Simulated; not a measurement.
# O2ErRb, PBE +U with spin-orbit coupling: a self-consistent calculation at fixed positions

Program: an electronic-structure code (development build), plane waves with its own PAW datasets. The cell is strained, with displaced atoms. It was generated, and needn't be a real material.

## Input

Lengths are in Å, energies in eV and positions fractional. Keys for the starting density, mixing and convergence are left out.

```yaml
crystal:
  lattice:
    - [3.408153, -0.015592, -0.006471]
    - [-1.720706, 1.014973, 6.479366]
    - [1.717579, -2.972113, -0.012047]
  atoms:
    - { symbol: O, position: [0.198079, 0.645313, 0.20053] }
    - { symbol: O, position: [0.773649, 0.346005, 0.796456] }
    - { symbol: Er, position: [0.456716, 0.499619, 0.554492], spin: 3, spin_axis: [0.99999, -0.00457, -0.0019] }
    - { symbol: Rb, position: [0.005728, 0.008189, 0.977929] }
kpoints:
  mp_grid: { grid: [6, 3, 6], shift: [0.5, 0.0, 0.5] }
magnetization:
  noncollinear: true
  spin_orbit: true
scf:
  occupations: { method: fermi_dirac, width: 0.0234 }
hamiltonian:
  pseudopotentials: { kind: paw_fr }
  xc: pbe
  hubbard:
    sites: [{ species: Er, l: f, u_eff: 6.51 }]
    projectors: all-electron-ortho-atomic
basis:
  ecutwfc: 420
```

## Result

- Free energy: -16508.1702 eV per cell, -4127.0425 eV per atom (its zero depends on the PAW datasets)
- Energy extrapolated to zero smearing: -16508.1702 eV per cell
- Valence electrons: 43
- k-points at the start of the run: 108
- Spin: spinor wavefunctions
- Total spin moment of the cell: about (2.7, 0.1, 0.3) μB

Electrons near each atom are the smooth valence density's integral over a sphere (radii in Å: O 0.95, Er 1.40, Rb 1.40). The spheres may overlap, only waves up to 11 Å⁻¹ are summed, and the values aren't ionic charges. The spin moments are the program's own, under a smooth weight round each atom that overlaps its neighbours', so an atom can show some of a neighbour's spin and they needn't add up to the total.

| Atom | Electrons | Spin moment (x, y, z), μB |
|---|---|---|
| O 1 | 5.76 | 0.12, 0.00, 0.01 |
| O 2 | 5.74 | 0.09, 0.00, 0.01 |
| Er 3 | 20.38 | 2.56, 0.06, 0.29 |
| Rb 4 | 7.52 | 0.00, 0.00, 0.00 |

Eigenvalues of the Hubbard occupation matrices (spin and orbital together):

- Er 3 4f: 0.01 0.01 0.03 1.00 1.00 1.00 1.00 1.00 1.00 1.00 1.00 1.00 1.00 1.00

Long-wave Fourier components of the smooth valence density, as its integral over the cell times exp(-iG·r), in electrons:

| h k l | d, Å | Re | Im |
|---|---|---|---|
| 0 1 0 | 6.473 | -19.2 | -0.61 |
| 0 2 0 | 3.236 | 16.6 | -0.55 |
| 1 -1 1 | 2.935 | -9.33 | 1.71 |
| 0 0 1 | 2.928 | -6.65 | 5.33 |
| 1 0 0 | 2.910 | -7.47 | -3.74 |
| 0 1 -1 | 2.840 | 8.49 | 3.82 |
| 1 0 1 | 2.832 | 10.1 | -1.32 |
| 1 -1 0 | 2.817 | 9.02 | 3.23 |
| 1 -2 1 | 2.538 | 22.1 | -0.03 |
| 0 1 1 | 2.523 | 20.0 | -3.74 |
| 1 1 0 | 2.516 | 20.6 | 3.76 |
| 0 2 -1 | 2.363 | -2.51 | -4.48 |
| 1 1 1 | 2.350 | -2.41 | 1.81 |
| 1 -2 0 | 2.346 | -2.47 | -2.76 |

This state isn't known to be the ground state. An open f shell has many self-consistent states, and a run often ends in a higher one.
